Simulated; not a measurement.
# Br2Ag6Se6, PBE: a self-consistent calculation at fixed positions

Program: an electronic-structure code (development build), plane waves with its own PAW datasets. The cell is a known structure type with other elements put in, then strained and with its atoms displaced. It was generated, and needn't be a real material.

## Input

Lengths are in Å, energies in eV and positions fractional. Keys for the starting density, mixing and convergence are left out.

```yaml
crystal:
  lattice:
    - [6.492217, -0.04647, 0.005983]
    - [-0.547798, 6.813762, -0.054282]
    - [-0.491645, -0.620101, 6.852412]
  atoms:
    - { symbol: Br, position: [0.18208, 0.195592, 0.154969] }
    - { symbol: Br, position: [0.820667, 0.813845, 0.827574] }
    - { symbol: Ag, position: [0.211258, 0.413014, 0.555959] }
    - { symbol: Ag, position: [0.557302, 0.205526, 0.401323] }
    - { symbol: Ag, position: [0.420243, 0.56062, 0.217715] }
    - { symbol: Ag, position: [0.779306, 0.589029, 0.460219] }
    - { symbol: Ag, position: [0.467272, 0.797738, 0.576194] }
    - { symbol: Ag, position: [0.594846, 0.447862, 0.780891] }
    - { symbol: Se, position: [0.364052, 0.120564, 0.712902] }
    - { symbol: Se, position: [0.733722, 0.372299, 0.126342] }
    - { symbol: Se, position: [0.144623, 0.73341, 0.379377] }
    - { symbol: Se, position: [0.630493, 0.849618, 0.279695] }
    - { symbol: Se, position: [0.291615, 0.626071, 0.869229] }
    - { symbol: Se, position: [0.861773, 0.273337, 0.647596] }
kpoints:
  mp_grid: { grid: [3, 3, 3], shift: [0.5, 0.0, 0.0] }
magnetization:
  spin_polarized: false
scf:
  occupations: { method: fermi_dirac }
  lower_state_search: "off"
hamiltonian:
  pseudopotentials: { kind: paw }
  xc: pbe
basis:
  ecutwfc: 420
```

## Result

- Free energy: -83920.1747 eV per cell, -5994.2982 eV per atom (its zero depends on the PAW datasets)
- Energy extrapolated to zero smearing: -83920.0122 eV per cell
- Valence electrons: 224
- k-points at the start of the run: 14
- Spin: not polarised

Electrons near each atom are the smooth valence density's integral over a sphere (radii in Å: Br 1.40, Ag 1.40, Se 1.40). The spheres may overlap, only waves up to 11 Å⁻¹ are summed, and the values aren't ionic charges.

| Atom | Electrons |
|---|---|
| Br 1 | 5.99 |
| Br 2 | 6.03 |
| Ag 3 | 18.24 |
| Ag 4 | 18.22 |
| Ag 5 | 18.42 |
| Ag 6 | 18.30 |
| Ag 7 | 18.41 |
| Ag 8 | 18.37 |
| Se 9 | 14.98 |
| Se 10 | 14.96 |
| Se 11 | 15.06 |
| Se 12 | 15.24 |
| Se 13 | 15.03 |
| Se 14 | 15.09 |

Long-wave Fourier components of the smooth valence density, as its integral over the cell times exp(-iG·r), in electrons:

| h k l | d, Å | Re | Im |
|---|---|---|---|
| 0 0 1 | 6.848 | -54.9 | 1.76 |
| 0 1 0 | 6.777 | -52.6 | 2.59 |
| 1 0 0 | 6.448 | -56.2 | 3.81 |
| 0 1 -1 | 5.073 | -18.3 | -2.86 |
| 1 -1 0 | 4.908 | -12.3 | 2.36 |
| 1 0 -1 | 4.889 | -7.69 | -3.14 |
| 0 1 1 | 4.596 | 17.0 | -4.35 |
| 1 0 1 | 4.521 | 18.4 | 3.06 |
| 1 1 0 | 4.466 | 15.9 | -7.75 |
| 1 -1 1 | 4.011 | 17.4 | 0.35 |
| 1 -1 -1 | 3.967 | 13.9 | 0.68 |
| 1 1 -1 | 3.963 | 18.0 | 1.34 |
| 1 1 1 | 3.552 | 41.0 | -1.30 |
| 0 0 2 | 3.424 | -18.7 | -1.67 |

This state isn't known to be the ground state.
